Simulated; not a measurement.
# Al2K2O4, PBE: a self-consistent calculation at fixed positions

Program: an electronic-structure code (development build), plane waves with its own PAW datasets. The cell is disordered. It was generated, and needn't be a real material.

## Input

Lengths are in Å, energies in eV and positions fractional. Keys for the starting density, mixing and convergence are left out.

```yaml
crystal:
  lattice:
    - [4.528398, -0.748888, 0.24711]
    - [-0.640988, 5.167406, -0.342111]
    - [-0.531141, 0.224998, 5.365034]
  atoms:
    - { symbol: Al, position: [0.20913, 0.567781, 0.80956] }
    - { symbol: Al, position: [0.179809, 0.777802, 0.423963] }
    - { symbol: K, position: [0.787506, 0.077228, 0.605926] }
    - { symbol: K, position: [0.681504, 0.440306, 0.109683] }
    - { symbol: O, position: [0.143692, 0.850368, 0.055164] }
    - { symbol: O, position: [0.173571, 0.127239, 0.245177] }
    - { symbol: O, position: [0.26342, 0.408885, 0.438934] }
    - { symbol: O, position: [0.263887, 0.972222, 0.775679] }
kpoints:
  mp_grid: { grid: [4, 4, 4], shift: [0.0, 0.0, 0.0] }
magnetization:
  spin_polarized: false
scf:
  occupations: { method: fermi_dirac }
  lower_state_search: "off"
hamiltonian:
  pseudopotentials: { kind: paw }
  xc: pbe
basis:
  ecutwfc: 420
```

## Result

- Free energy: -6412.0661 eV per cell, -801.5083 eV per atom (its zero depends on the PAW datasets)
- Energy extrapolated to zero smearing: -6412.0323 eV per cell
- Valence electrons: 48
- k-points at the start of the run: 36
- Spin: not polarised

Electrons near each atom are the smooth valence density's integral over a sphere (radii in Å: Al 1.40, K 1.40, O 0.95). The spheres may overlap, only waves up to 11 Å⁻¹ are summed, and the values aren't ionic charges.

| Atom | Electrons |
|---|---|
| Al 1 | 2.28 |
| Al 2 | 2.46 |
| K 3 | 8.01 |
| K 4 | 7.98 |
| O 5 | 5.60 |
| O 6 | 5.51 |
| O 7 | 5.55 |
| O 8 | 5.59 |

Long-wave Fourier components of the smooth valence density, as the integral over the cell of the density times exp(-iG·r), in electrons:

| h k l | d, Å | Re | Im |
|---|---|---|---|
| 0 0 1 | 5.387 | 0.06 | -3.22 |
| 0 1 0 | 4.999 | 6.15 | -5.20 |
| 1 0 0 | 4.398 | 4.56 | -9.46 |
| 1 -1 0 | 3.904 | 2.58 | -7.15 |
| 0 1 -1 | 3.715 | 2.20 | -1.86 |
| 0 1 1 | 3.615 | -4.89 | 13.9 |
| 1 0 -1 | 3.504 | 2.33 | 1.18 |
| 1 0 1 | 3.317 | -2.09 | -1.13 |
| 1 -1 -1 | 3.204 | 1.93 | -8.57 |
| 1 -1 1 | 3.119 | -6.37 | -23.0 |
| 1 1 0 | 2.913 | 8.45 | -3.43 |
| 0 0 2 | 2.694 | 0.04 | -7.46 |
| 1 1 -1 | 2.621 | 7.87 | -9.25 |
| 1 1 1 | 2.507 | 2.77 | -7.83 |

This state isn't known to be the ground state.
